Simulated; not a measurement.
# Cs4F8O2Cl2, a composed functional: a self-consistent calculation at fixed positions

Program: an electronic-structure code (development build), plane waves with its own PAW datasets. The cell is a known structure type with other elements put in, at an estimated volume. It was generated, and needn't be a real material.

## Input

Lengths are in Å, energies in eV and positions fractional. Keys for the starting density, mixing and convergence are left out.

```yaml
crystal:
  lattice:
    - [6.630424, 0.0, 0.0]
    - [3.315212, -7.249593, 0.0]
    - [0.0, 0.0, -7.101734]
  atoms:
    - { symbol: Cs, position: [0.56461, 0.87078, 0.75] }
    - { symbol: Cs, position: [0.43539, 0.12922, 0.25] }
    - { symbol: F, position: [0.114, 0.2166, 0.9481] }
    - { symbol: F, position: [0.886, 0.7834, 0.4481] }
    - { symbol: F, position: [0.3306, 0.7834, 0.0519] }
    - { symbol: F, position: [0.6694, 0.2166, 0.5519] }
    - { symbol: F, position: [0.886, 0.7834, 0.0519] }
    - { symbol: F, position: [0.114, 0.2166, 0.5519] }
    - { symbol: F, position: [0.6694, 0.2166, 0.9481] }
    - { symbol: F, position: [0.3306, 0.7834, 0.4481] }
    - { symbol: Cs, position: [0.24244, 0.51512, 0.75] }
    - { symbol: Cs, position: [0.75756, 0.48488, 0.25] }
    - { symbol: O, position: [0.7729, 0.4542, 0.75] }
    - { symbol: O, position: [0.2271, 0.5458, 0.25] }
    - { symbol: Cl, position: [0.89406, 0.21188, 0.75] }
    - { symbol: Cl, position: [0.10594, 0.78812, 0.25] }
kpoints:
  mp_grid: { grid: [3, 3, 3], shift: [0.0, 0.5, 0.5] }
magnetization:
  spin_polarized: false
scf:
  occupations: { method: fermi_dirac, width: 0.0719 }
  lower_state_search: "off"
hamiltonian:
  pseudopotentials: { kind: paw }
  xc: { exchange: { slater: 0.89, rpbe: 0.11 }, correlation: pbe }
basis:
  ecutwfc: 420
```

## Result

- Free energy: -31327.5512 eV per cell, -1957.9720 eV per atom (its zero depends on the PAW datasets)
- Energy extrapolated to zero smearing: -31327.4109 eV per cell
- Valence electrons: 118
- k-points at the start of the run: 8
- Spin: not polarised

Electrons near each atom are the smooth valence density's integral over a sphere (radii in Å: Cs 1.40, F 0.96, O 0.95, Cl 1.28). The spheres may overlap, only waves up to 11 Å⁻¹ are summed, and the values aren't ionic charges.

| Atom | Electrons |
|---|---|
| Cs 1 | 6.66 |
| Cs 2 | 6.66 |
| F 3 | 6.57 |
| F 4 | 6.57 |
| F 5 | 6.57 |
| F 6 | 6.57 |
| F 7 | 6.57 |
| F 8 | 6.57 |
| F 9 | 6.57 |
| F 10 | 6.57 |
| Cs 11 | 6.66 |
| Cs 12 | 6.66 |
| O 13 | 5.41 |
| O 14 | 5.41 |
| Cl 15 | 6.17 |
| Cl 16 | 6.17 |

Long-wave Fourier components of the smooth valence density, as its integral over the cell times exp(-iG·r), in electrons:

| h k l | d, Å | Re | Im |
|---|---|---|---|
| 0 1 0 | 7.250 | -1.38 | 0.00 |
| 1 0 0 | 6.030 | 6.06 | 0.00 |
| 1 1 0 | 6.030 | 6.06 | 0.00 |
| 0 1 1 | 5.073 | 19.7 | 0.00 |
| 0 1 -1 | 5.073 | -19.7 | 0.00 |
| 1 0 1 | 4.596 | -11.6 | 0.00 |
| 1 0 -1 | 4.596 | 11.6 | 0.00 |
| 1 1 1 | 4.596 | 11.6 | 0.00 |
| 1 1 -1 | 4.596 | -11.6 | 0.00 |
| 1 2 0 | 3.906 | -16.0 | 0.00 |
| 1 -1 0 | 3.906 | -16.0 | 0.00 |
| 0 2 0 | 3.625 | -34.4 | 0.00 |
| 0 0 2 | 3.551 | 4.54 | 0.00 |
| 1 2 1 | 3.422 | 15.0 | 0.00 |

This state isn't known to be the ground state.
